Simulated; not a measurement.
# Na4Mg2Pb2, PBE: a self-consistent calculation at fixed positions

Program: an electronic-structure code (development build), plane waves with its own PAW datasets. The cell is strained, with displaced atoms. It was generated, and needn't be a real material.

## Input

Lengths are in Å, energies in eV and positions fractional. Keys for the starting density, mixing and convergence are left out.

```yaml
crystal:
  lattice:
    - [5.078513, -0.000649, -0.007917]
    - [-2.539819, 4.387839, 0.008226]
    - [-0.015757, 0.009808, 10.088827]
  atoms:
    - { symbol: Na, position: [0.345122, 0.67541, 0.577384] }
    - { symbol: Na, position: [0.673223, 0.342729, 0.07986] }
    - { symbol: Na, position: [0.333649, 0.669493, 0.917921] }
    - { symbol: Na, position: [0.663531, 0.319634, 0.419963] }
    - { symbol: Mg, position: [0.006752, 0.003494, 0.248717] }
    - { symbol: Mg, position: [0.999266, 0.997841, 0.753387] }
    - { symbol: Pb, position: [0.332938, 0.665783, 0.248556] }
    - { symbol: Pb, position: [0.671228, 0.337837, 0.754902] }
kpoints:
  mp_grid: { grid: [4, 4, 2], shift: [0.0, 0.0, 0.0] }
magnetization:
  spin_polarized: false
scf:
  occupations: { method: fermi_dirac }
  lower_state_search: "off"
hamiltonian:
  pseudopotentials: { kind: paw }
  xc: pbe
basis:
  ecutwfc: 420
```

## Result

- Free energy: -33607.0440 eV per cell, -4200.8805 eV per atom (its zero depends on the PAW datasets)
- Energy extrapolated to zero smearing: -33607.0141 eV per cell
- Valence electrons: 84
- k-points at the start of the run: 20
- Spin: not polarised

Electrons near each atom are the smooth valence density's integral over a sphere (radii in Å: Na 1.40, Mg 1.40, Pb 1.40). The spheres may overlap, only waves up to 11 Å⁻¹ are summed, and the values aren't ionic charges.

| Atom | Electrons |
|---|---|
| Na 1 | 8.26 |
| Na 2 | 8.27 |
| Na 3 | 8.27 |
| Na 4 | 8.26 |
| Mg 5 | 8.85 |
| Mg 6 | 8.85 |
| Pb 7 | 12.17 |
| Pb 8 | 12.17 |

Long-wave Fourier components of the smooth valence density, as its integral over the cell times exp(-iG·r), in electrons:

| h k l | d, Å | Re | Im |
|---|---|---|---|
| 0 0 1 | 10.089 | 0.69 | -0.03 |
| 0 0 2 | 5.044 | -22.4 | 0.97 |
| 1 -1 0 | 4.396 | -9.35 | -0.01 |
| 1 0 0 | 4.395 | -9.16 | 0.20 |
| 0 1 0 | 4.388 | -8.71 | 0.25 |
| 1 -1 -1 | 4.035 | -4.30 | -0.81 |
| 1 0 -1 | 4.032 | 6.09 | 0.27 |
| 1 0 1 | 4.027 | -4.41 | 0.17 |
| 0 1 1 | 4.026 | 3.07 | 0.02 |
| 1 -1 1 | 4.025 | 4.98 | -0.54 |
| 0 1 -1 | 4.021 | -4.95 | 0.12 |
| 0 0 3 | 3.363 | -2.24 | 0.03 |
| 1 -1 -2 | 3.320 | -14.3 | 1.02 |
| 1 0 -2 | 3.317 | -14.3 | 0.40 |

This state isn't known to be the ground state.
